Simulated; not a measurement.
# UBr4O4K2, a composed functional: a self-consistent calculation at fixed positions

Program: an electronic-structure code (development build), plane waves with its own PAW datasets. The cell matches entry 4326618 of the Crystallography Open Database, at 1.000 times its volume per atom.

## Input

Lengths are in Å, energies in eV and positions fractional. Keys for the starting density, mixing and convergence are left out.

```yaml
crystal:
  lattice:
    - [6.7525, 0.0, 0.0]
    - [-3.1495, 6.05452, 0.0]
    - [-1.24925, -1.24175, 7.36531]
  atoms:
    - { symbol: U, position: [0.0, 0.0, 0.0] }
    - { symbol: Br, position: [0.17568, 0.39902, 0.85341] }
    - { symbol: Br, position: [0.82432, 0.60098, 0.14659] }
    - { symbol: Br, position: [0.2206, 0.24392, 0.35314] }
    - { symbol: Br, position: [0.7794, 0.75608, 0.64686] }
    - { symbol: O, position: [0.2485, 0.9784, 0.985] }
    - { symbol: O, position: [0.7515, 0.0216, 0.015] }
    - { symbol: O, position: [0.7212, 0.2034, 0.4348] }
    - { symbol: O, position: [0.2788, 0.7966, 0.5652] }
    - { symbol: K, position: [0.42962, 0.7726, 0.25175] }
    - { symbol: K, position: [0.57038, 0.2274, 0.74825] }
kpoints:
  mp_grid: { grid: [3, 3, 3], shift: [0.0, 0.5, 0.5] }
magnetization:
  spin_polarized: true
scf:
  occupations: { method: fermi_dirac }
hamiltonian:
  pseudopotentials: { kind: paw }
  xc: { exchange: { rpw86: 0.72, rpbe: 0.28 }, correlation: lyp }
basis:
  ecutwfc: 420
```

## Result

- Free energy: -30788.5868 eV per cell, -2798.9624 eV per atom (its zero depends on the PAW datasets)
- Energy extrapolated to zero smearing: -30788.5084 eV per cell
- Valence electrons: 84
- k-points at the start of the run: 14
- Spin: collinear
- Total spin moment of the cell: about 3.8 μB

Electrons near each atom are the smooth valence density's integral over a sphere (radii in Å: U 1.40, Br 1.40, O 0.95, K 1.40). The spheres may overlap, only waves up to 11 Å⁻¹ are summed, and the values aren't ionic charges. The spin moments are the program's own, from other spheres that don't overlap.

| Atom | Electrons | Spin moment, μB |
|---|---|---|
| U 1 | 12.09 | 0.01 |
| Br 2 | 6.04 | 0.06 |
| Br 3 | 6.04 | 0.06 |
| Br 4 | 6.01 | 0.17 |
| Br 5 | 6.01 | 0.17 |
| O 6 | 5.85 | 0.01 |
| O 7 | 5.85 | 0.01 |
| O 8 | 5.13 | 1.57 |
| O 9 | 5.13 | 1.57 |
| K 10 | 7.82 | 0.00 |
| K 11 | 7.82 | 0.00 |

Long-wave Fourier components of the smooth valence density, as the integral over the cell of the density times exp(-iG·r), in electrons:

| h k l | d, Å | Re | Im |
|---|---|---|---|
| 0 0 1 | 7.365 | 12.4 | 0.00 |
| 0 1 0 | 5.970 | 18.3 | 0.00 |
| 1 0 0 | 5.840 | 2.30 | 0.00 |
| 1 -1 0 | 5.793 | 2.59 | 0.00 |
| 1 0 -1 | 5.170 | 14.8 | 0.00 |
| 0 1 -1 | 5.068 | 5.99 | 0.00 |
| 1 -1 -1 | 4.691 | 6.32 | 0.00 |
| 1 -1 1 | 4.427 | 18.3 | 0.00 |
| 0 1 1 | 4.301 | 17.2 | 0.00 |
| 1 0 1 | 4.149 | 10.3 | 0.00 |
| 0 0 2 | 3.683 | 7.49 | 0.00 |
| 1 0 -2 | 3.485 | 6.41 | 0.00 |
| 1 1 0 | 3.431 | 6.30 | 0.00 |
| 1 1 -1 | 3.421 | 12.4 | 0.00 |

This state isn't known to be the ground state. An open f shell has many self-consistent states, and a run often ends in a higher one.
